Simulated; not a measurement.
# O2Na2H2, a composed functional: a self-consistent calculation at fixed positions

Program: an electronic-structure code (development build), plane waves with its own PAW datasets. The cell is strained, with displaced atoms. It was generated, and needn't be a real material.

## Input

Lengths are in Å, energies in eV and positions fractional. Keys for the starting density, mixing and convergence are left out.

```yaml
crystal:
  lattice:
    - [3.191355, 0.006785, 0.079226]
    - [0.006773, 3.52847, -0.032716]
    - [1.410047, -0.051759, 5.615503]
  atoms:
    - { symbol: O, position: [0.90432, 0.261562, 0.232076] }
    - { symbol: O, position: [0.070045, 0.748263, 0.772072] }
    - { symbol: Na, position: [0.515734, 0.258087, 0.837844] }
    - { symbol: Na, position: [0.554404, 0.760215, 0.187516] }
    - { symbol: H, position: [0.634809, 0.248594, 0.409806] }
    - { symbol: H, position: [0.305057, 0.748948, 0.610931] }
kpoints:
  mp_grid: { grid: [4, 4, 2], shift: [0, 0, 0] }
magnetization:
  spin_polarized: false
scf:
  occupations: { method: fermi_dirac, width: 0.0383 }
hamiltonian:
  pseudopotentials: { kind: paw }
  xc: { exchange: pbesol, correlation: pbesol, exx: { coeff: 0.44 } }
basis:
  ecutwfc: 420
```

## Result

The hybrid ran on the mesh above. Its free energy and density were then corrected to a 6×5×3 mesh, by adding the change that a PBEsol run showed between the two meshes.

- Free energy: -4124.9380 eV per cell, -687.4897 eV per atom (its zero depends on the PAW datasets)
- Valence electrons: 32
- k-points at the start of the run: 20
- Spin: not polarised

Electrons near each atom are the smooth valence density's integral over a sphere (radii in Å: O 0.95, Na 1.40, H 0.66). The spheres may overlap, only waves up to 11 Å⁻¹ are summed, and the values aren't ionic charges.

| Atom | Electrons |
|---|---|
| O 1 | 5.69 |
| O 2 | 5.78 |
| Na 3 | 8.38 |
| Na 4 | 8.54 |
| H 5 | 0.73 |
| H 6 | 0.93 |

Long-wave Fourier components of the smooth valence density, as its integral over the cell times exp(-iG·r), in electrons:

| h k l | d, Å | Re | Im |
|---|---|---|---|
| 0 0 1 | 5.578 | 7.44 | -0.50 |
| 0 1 0 | 3.528 | -0.33 | 0.02 |
| 1 0 0 | 3.076 | -5.37 | 3.50 |
| 1 0 1 | 3.062 | 2.10 | 1.88 |
| 0 1 -1 | 3.008 | -2.15 | -0.38 |
| 0 1 1 | 2.956 | 2.10 | -1.19 |
| 0 0 2 | 2.789 | -15.9 | 1.42 |
| 1 0 -1 | 2.432 | -9.89 | 0.62 |
| 1 0 2 | 2.412 | 1.54 | -3.37 |
| 1 1 0 | 2.329 | 2.61 | 0.73 |
| 1 -1 1 | 2.315 | 16.5 | -2.09 |
| 1 1 1 | 2.311 | -16.5 | 3.64 |
| 1 -1 0 | 2.308 | -3.18 | -0.79 |
| 0 1 -2 | 2.209 | -8.05 | -1.07 |

This state isn't known to be the ground state.
